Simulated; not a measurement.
# Na2Au4, PBE: a self-consistent calculation at fixed positions

Program: an electronic-structure code (development build), plane waves with its own PAW datasets. The cell is strained, with displaced atoms. It was generated, and needn't be a real material.

## Input

Lengths are in Å, energies in eV and positions fractional. Keys for the starting density, mixing and convergence are left out.

```yaml
crystal:
  lattice:
    - [0.041755, 3.697198, 3.89896]
    - [4.008802, -0.08625, 4.026964]
    - [3.885887, 3.702287, 0.036665]
  atoms:
    - { symbol: Na, position: [0.982736, 0.994583, 0.994876] }
    - { symbol: Na, position: [0.268274, 0.2374, 0.237557] }
    - { symbol: Au, position: [0.630094, 0.633942, 0.627413] }
    - { symbol: Au, position: [0.132917, 0.617057, 0.624727] }
    - { symbol: Au, position: [0.627626, 0.628309, 0.113297] }
    - { symbol: Au, position: [0.625078, 0.091872, 0.63045] }
kpoints:
  mp_grid: { grid: [4, 4, 4], shift: [0.5, 0.0, 0.5] }
magnetization:
  spin_polarized: false
scf:
  occupations: { method: fermi_dirac }
  lower_state_search: "off"
hamiltonian:
  pseudopotentials: { kind: paw }
  xc: pbe
basis:
  ecutwfc: 420
```

## Result

- Free energy: -55571.5967 eV per cell, -9261.9328 eV per atom (its zero depends on the PAW datasets)
- Energy extrapolated to zero smearing: -55571.5560 eV per cell
- Valence electrons: 94
- k-points at the start of the run: 32
- Spin: not polarised

Electrons near each atom are the smooth valence density's integral over a sphere (radii in Å: Na 1.40, Au 1.40). The spheres may overlap, only waves up to 11 Å⁻¹ are summed, and the values aren't ionic charges.

| Atom | Electrons |
|---|---|
| Na 1 | 8.33 |
| Na 2 | 8.32 |
| Au 3 | 18.02 |
| Au 4 | 17.98 |
| Au 5 | 18.01 |
| Au 6 | 17.98 |

Long-wave Fourier components of the smooth valence density, as its integral over the cell times exp(-iG·r), in electrons:

| h k l | d, Å | Re | Im |
|---|---|---|---|
| 0 1 0 | 4.594 | -11.1 | 17.0 |
| 1 1 1 | 4.457 | -10.8 | -15.7 |
| 0 0 1 | 4.409 | -11.8 | 15.2 |
| 1 0 0 | 4.401 | -14.6 | 14.5 |
| 1 1 0 | 3.941 | -4.78 | 1.07 |
| 0 1 1 | 3.923 | -3.40 | -0.83 |
| 1 0 1 | 3.741 | -1.30 | 1.25 |
| 1 2 1 | 2.840 | 13.6 | 0.50 |
| 0 1 -1 | 2.745 | 13.1 | -1.47 |
| 1 -1 0 | 2.736 | 12.9 | 2.84 |
| 1 0 -1 | 2.725 | 12.6 | 0.96 |
| 2 1 1 | 2.683 | 12.3 | 5.25 |
| 1 1 2 | 2.680 | 12.4 | 3.64 |
| 1 2 0 | 2.412 | 17.1 | 20.5 |

This state isn't known to be the ground state.
